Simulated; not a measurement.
# HoDy2F6, a composed functional: a self-consistent calculation at fixed positions

Program: an electronic-structure code (development build), plane waves with its own PAW datasets. The cell is a slab in vacuum. It was generated, and needn't be a real material.

## Input

Lengths are in Å, energies in eV and positions fractional. Keys for the starting density, mixing and convergence are left out.

```yaml
crystal:
  lattice:
    - [7.241131, 0.0, 0.0]
    - [1.899192, -5.00978, 0.0]
    - [0.0, 0.0, 14.577204]
  atoms:
    - { symbol: Ho, position: [0.315475, 0.154583, 0.15982], spin: 4.0 }
    - { symbol: Dy, position: [0.745773, 0.467067, 0.104081], spin: 5.0 }
    - { symbol: Dy, position: [0.891766, 0.877723, 0.193614], spin: 5.0 }
    - { symbol: F, position: [0.849957, 0.039817, 0.061973], spin: 0.0 }
    - { symbol: F, position: [0.181205, 0.89272, 0.217364], spin: 0.0 }
    - { symbol: F, position: [0.008614, 0.445413, 0.131508], spin: 0.0 }
    - { symbol: F, position: [0.582016, 0.872189, 0.182016], spin: 0.0 }
    - { symbol: F, position: [0.447466, 0.404814, 0.096549], spin: 0.0 }
    - { symbol: F, position: [0.292482, 0.047778, 0.016294], spin: 0.0 }
kpoints:
  mp_grid: { grid: [3, 4, 1], shift: [0.0, 0.0, 0.0] }
magnetization:
  spin_polarized: true
scf:
  occupations: { method: fermi_dirac }
hamiltonian:
  pseudopotentials: { kind: paw }
  xc: { exchange: rpbe, correlation: none }
basis:
  ecutwfc: 420
```

## Result

- Free energy: -37073.5574 eV per cell, -4119.2842 eV per atom (its zero depends on the PAW datasets)
- Energy extrapolated to zero smearing: -37073.4185 eV per cell
- Valence electrons: 103
- k-points at the start of the run: 7
- Spin: collinear
- Total spin moment of the cell: about 13.0 μB

Electrons near each atom are the smooth valence density's integral over a sphere (radii in Å: Ho 1.40, Dy 1.40, F 0.96). The spheres may overlap, only waves up to 11 Å⁻¹ are summed, and the values aren't ionic charges. The spin moments are the program's own, from other spheres that don't overlap.

| Atom | Electrons | Spin moment, μB |
|---|---|---|
| Ho 1 | 19.17 | 3.53 |
| Dy 2 | 18.18 | 4.31 |
| Dy 3 | 18.04 | 4.32 |
| F 4 | 6.74 | 0.00 |
| F 5 | 6.76 | 0.00 |
| F 6 | 6.86 | 0.01 |
| F 7 | 6.81 | 0.00 |
| F 8 | 6.74 | 0.01 |
| F 9 | 6.64 | 0.00 |

Long-wave Fourier components of the smooth valence density, as its integral over the cell times exp(-iG·r), in electrons:

| h k l | d, Å | Re | Im |
|---|---|---|---|
| 0 0 1 | 14.577 | 61.2 | -72.6 |
| 0 0 2 | 7.289 | -14.2 | -73.0 |
| 1 0 0 | 6.771 | 5.21 | 5.08 |
| 1 0 1 | 6.141 | 3.33 | -1.31 |
| 1 0 -1 | 6.141 | -4.04 | 11.1 |
| 0 1 0 | 5.010 | 16.2 | -7.07 |
| 1 0 2 | 4.961 | 0.99 | 1.58 |
| 1 0 -2 | 4.961 | -15.6 | 4.33 |
| 1 1 0 | 4.953 | -12.1 | -5.72 |
| 0 0 3 | 4.859 | -45.0 | -20.1 |
| 0 1 1 | 4.738 | 3.41 | -25.1 |
| 0 1 -1 | 4.738 | 3.02 | 2.30 |
| 1 1 1 | 4.690 | -5.77 | 2.04 |
| 1 1 -1 | 4.690 | -7.22 | -18.8 |

This state isn't known to be the ground state. An open f shell has many self-consistent states, and a run often ends in a higher one.
